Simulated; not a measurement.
# Pt4Si4Ho2, r2SCAN: a self-consistent calculation at fixed positions

Program: an electronic-structure code (development build), plane waves with its own PAW datasets. The cell is a known structure type with other elements put in, at an estimated volume. It was generated, and needn't be a real material.

## Input

Lengths are in Å, energies in eV and positions fractional. Keys for the starting density, mixing and convergence are left out.

```yaml
crystal:
  lattice:
    - [4.132253, 0.0, 0.0]
    - [0.0, 4.132253, 0.0]
    - [0.0, 0.0, 9.693952]
  atoms:
    - { symbol: Pt, position: [0.0, 0.0, 0.0] }
    - { symbol: Pt, position: [0.5, 0.5, 0.0] }
    - { symbol: Si, position: [0.0, 0.0, 0.5] }
    - { symbol: Si, position: [0.5, 0.5, 0.5] }
    - { symbol: Pt, position: [0.0, 0.5, 0.376] }
    - { symbol: Pt, position: [0.5, 0.0, 0.624] }
    - { symbol: Si, position: [0.0, 0.5, 0.131] }
    - { symbol: Si, position: [0.5, 0.0, 0.869] }
    - { symbol: Ho, position: [0.0, 0.5, 0.744] }
    - { symbol: Ho, position: [0.5, 0.0, 0.256] }
kpoints:
  mp_grid: { grid: [4, 4, 2], shift: [0.0, 0.0, 0.5] }
magnetization:
  spin_polarized: false
scf:
  occupations: { method: methfessel_paxton, width: 0.1131 }
hamiltonian:
  pseudopotentials: { kind: paw }
  xc: r2scan
basis:
  ecutwfc: 500
```

## Result

- Free energy: -75369.9714 eV per cell, -7536.9971 eV per atom (its zero depends on the PAW datasets)
- Energy extrapolated to zero smearing: -75369.9512 eV per cell
- Valence electrons: 130
- k-points at the start of the run: 16 (the crystal's symmetry wasn't imposed)
- Spin: not polarised

Electrons near each atom are the smooth valence density's integral over a sphere (radii in Å: Pt 1.40, Si 1.40, Ho 1.40). The spheres may overlap, only waves up to 11 Å⁻¹ are summed, and the values aren't ionic charges.

| Atom | Electrons |
|---|---|
| Pt 1 | 17.34 |
| Pt 2 | 17.34 |
| Si 3 | 3.96 |
| Si 4 | 3.96 |
| Pt 5 | 17.55 |
| Pt 6 | 17.55 |
| Si 7 | 3.99 |
| Si 8 | 3.99 |
| Ho 9 | 18.92 |
| Ho 10 | 18.92 |

Long-wave Fourier components of the smooth valence density, as its integral over the cell times exp(-iG·r), in electrons:

| h k l | d, Å | Re | Im |
|---|---|---|---|
| 0 0 1 | 9.694 | 6.06 | 0.00 |
| 0 0 2 | 4.847 | -0.26 | 0.00 |
| 1 0 0 | 4.132 | 0.00 | -0.02 |
| 0 1 1 | 3.801 | 0.00 | -10.1 |
| 0 1 -1 | 3.801 | 0.00 | 10.1 |
| 1 0 1 | 3.801 | 0.00 | 10.1 |
| 1 0 -1 | 3.801 | 0.00 | -10.1 |
| 0 0 3 | 3.231 | 37.9 | 0.00 |
| 0 1 2 | 3.145 | 0.00 | -18.2 |
| 0 1 -2 | 3.145 | 0.00 | 18.2 |
| 1 0 2 | 3.145 | 0.00 | 18.2 |
| 1 0 -2 | 3.145 | 0.00 | -18.2 |
| 1 1 0 | 2.922 | -26.4 | 0.00 |
| 1 -1 0 | 2.922 | -26.4 | 0.00 |

This state isn't known to be the ground state.
